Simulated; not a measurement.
# Nb6Ga4, HSE06: a self-consistent calculation at fixed positions

Program: an electronic-structure code (development build), plane waves with its own PAW datasets. The cell is strained, with displaced atoms. It was generated, and needn't be a real material.

## Input

Lengths are in Å, energies in eV and positions fractional. Keys for the starting density, mixing and convergence are left out.

```yaml
crystal:
  lattice:
    - [6.907435, -0.017025, -0.004065]
    - [-0.017025, 6.983948, -0.011111]
    - [-0.002055, -0.005618, 3.51783]
  atoms:
    - { symbol: Nb, position: [0.167451, 0.672776, 0.521207] }
    - { symbol: Nb, position: [0.326097, 0.186196, 0.487945] }
    - { symbol: Nb, position: [0.813252, 0.324543, 0.528272] }
    - { symbol: Nb, position: [0.674973, 0.809923, 0.49964] }
    - { symbol: Ga, position: [0.379738, 0.87503, 0.999716] }
    - { symbol: Ga, position: [0.128777, 0.385134, 0.990849] }
    - { symbol: Ga, position: [0.614217, 0.12524, 0.006168] }
    - { symbol: Ga, position: [0.883242, 0.618531, 0.997858] }
    - { symbol: Nb, position: [0.002939, 0.993743, 0.007546] }
    - { symbol: Nb, position: [0.5032, 0.505182, 0.97823] }
kpoints:
  mp_grid: { grid: [2, 2, 3], shift: [0, 0, 0] }
magnetization:
  spin_polarized: false
scf:
  occupations: { method: fermi_dirac }
hamiltonian:
  pseudopotentials: { kind: paw }
  xc: hse06
basis:
  ecutwfc: 420
```

## Result

The hybrid ran on the mesh above. Its free energy and density were then corrected to a 3×3×5 mesh, by adding the change that a PBE run showed between the two meshes.

- Free energy: -42463.5102 eV per cell, -4246.3510 eV per atom (its zero depends on the PAW datasets)
- Valence electrons: 130
- k-points at the start of the run: 8
- Spin: not polarised

Electrons near each atom are the smooth valence density's integral over a sphere (radii in Å: Nb 1.40, Ga 1.40). The spheres may overlap, only waves up to 11 Å⁻¹ are summed, and the values aren't ionic charges.

| Atom | Electrons |
|---|---|
| Nb 1 | 11.33 |
| Nb 2 | 11.27 |
| Nb 3 | 11.25 |
| Nb 4 | 11.25 |
| Ga 5 | 12.62 |
| Ga 6 | 12.67 |
| Ga 7 | 12.64 |
| Ga 8 | 12.75 |
| Nb 9 | 11.10 |
| Nb 10 | 11.24 |

Long-wave Fourier components of the smooth valence density, as its integral over the cell times exp(-iG·r), in electrons:

| h k l | d, Å | Re | Im |
|---|---|---|---|
| 0 1 0 | 6.984 | -2.71 | 1.03 |
| 1 0 0 | 6.907 | -0.94 | -0.32 |
| 1 -1 0 | 4.923 | -10.7 | -2.12 |
| 1 1 0 | 4.899 | -11.4 | 1.42 |
| 0 0 1 | 3.518 | 23.7 | 2.92 |
| 0 2 0 | 3.492 | -2.64 | -0.38 |
| 2 0 0 | 3.454 | -0.47 | -1.69 |
| 0 1 -1 | 3.146 | 0.66 | 3.89 |
| 0 1 1 | 3.138 | 0.21 | -2.69 |
| 1 0 -1 | 3.136 | 0.14 | -1.77 |
| 1 0 1 | 3.133 | -0.42 | -0.46 |
| 1 -2 0 | 3.123 | -4.07 | -1.18 |
| 1 2 0 | 3.110 | 8.85 | -0.79 |
| 2 -1 0 | 3.102 | 6.87 | -1.10 |

This state isn't known to be the ground state.
